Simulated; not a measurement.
# BaB2O5Cu, PBE: a self-consistent calculation at fixed positions

Program: an electronic-structure code (development build), plane waves with its own PAW datasets. The cell is disordered. It was generated, and needn't be a real material.

## Input

Lengths are in Å, energies in eV and positions fractional. Keys for the starting density, mixing and convergence are left out.

```yaml
crystal:
  lattice:
    - [4.897089, -0.198174, 0.151211]
    - [0.652259, 5.018647, 0.029845]
    - [0.232892, -0.407018, 4.760878]
  atoms:
    - { symbol: Ba, position: [0.627351, 0.68577, 0.666661] }
    - { symbol: B, position: [0.434325, 0.203432, 0.395372] }
    - { symbol: B, position: [0.09122, 0.822838, 0.977646] }
    - { symbol: O, position: [0.957054, 0.519396, 0.145038] }
    - { symbol: O, position: [0.741273, 0.183766, 0.912733] }
    - { symbol: O, position: [0.369093, 0.309334, 0.021922] }
    - { symbol: O, position: [0.188136, 0.085337, 0.722375] }
    - { symbol: O, position: [0.140774, 0.444169, 0.773299] }
    - { symbol: Cu, position: [0.934727, 0.138512, 0.355465] }
kpoints:
  mp_grid: { grid: [4, 4, 4], shift: [0.0, 0.5, 0.5] }
magnetization:
  spin_polarized: false
scf:
  occupations: { method: fermi_dirac }
  lower_state_search: "off"
hamiltonian:
  pseudopotentials: { kind: paw }
  xc: pbe
basis:
  ecutwfc: 420
```

## Result

- Free energy: -15704.9142 eV per cell, -1744.9905 eV per atom (its zero depends on the PAW datasets)
- Energy extrapolated to zero smearing: -15704.8272 eV per cell
- Valence electrons: 65
- k-points at the start of the run: 32
- Spin: not polarised

Electrons near each atom are the smooth valence density's integral over a sphere (radii in Å: Ba 1.40, B 1.15, O 0.95, Cu 1.40). The spheres may overlap, only waves up to 11 Å⁻¹ are summed, and the values aren't ionic charges.

| Atom | Electrons |
|---|---|
| Ba 1 | 7.43 |
| B 2 | 2.16 |
| B 3 | 2.22 |
| O 4 | 5.40 |
| O 5 | 5.33 |
| O 6 | 5.33 |
| O 7 | 5.43 |
| O 8 | 5.40 |
| Cu 9 | 18.26 |

Long-wave Fourier components of the smooth valence density, as the integral over the cell of the density times exp(-iG·r), in electrons:

| h k l | d, Å | Re | Im |
|---|---|---|---|
| 0 1 0 | 5.025 | 4.43 | -21.0 |
| 1 0 0 | 4.864 | 17.6 | 3.27 |
| 0 0 1 | 4.752 | -0.20 | -0.59 |
| 1 1 0 | 3.674 | 5.23 | -5.67 |
| 0 1 -1 | 3.600 | -1.38 | 5.10 |
| 1 0 1 | 3.563 | 2.59 | -15.7 |
| 1 -1 0 | 3.339 | 5.80 | 12.9 |
| 0 1 1 | 3.322 | -16.5 | -4.51 |
| 1 0 -1 | 3.256 | -13.2 | 7.29 |
| 1 1 1 | 2.920 | -8.17 | 1.96 |
| 1 1 -1 | 2.894 | -6.43 | 20.4 |
| 1 -1 1 | 2.893 | -1.34 | -7.85 |
| 1 -1 -1 | 2.596 | -11.6 | -9.81 |
| 0 2 0 | 2.512 | -1.53 | -16.7 |

This state isn't known to be the ground state.
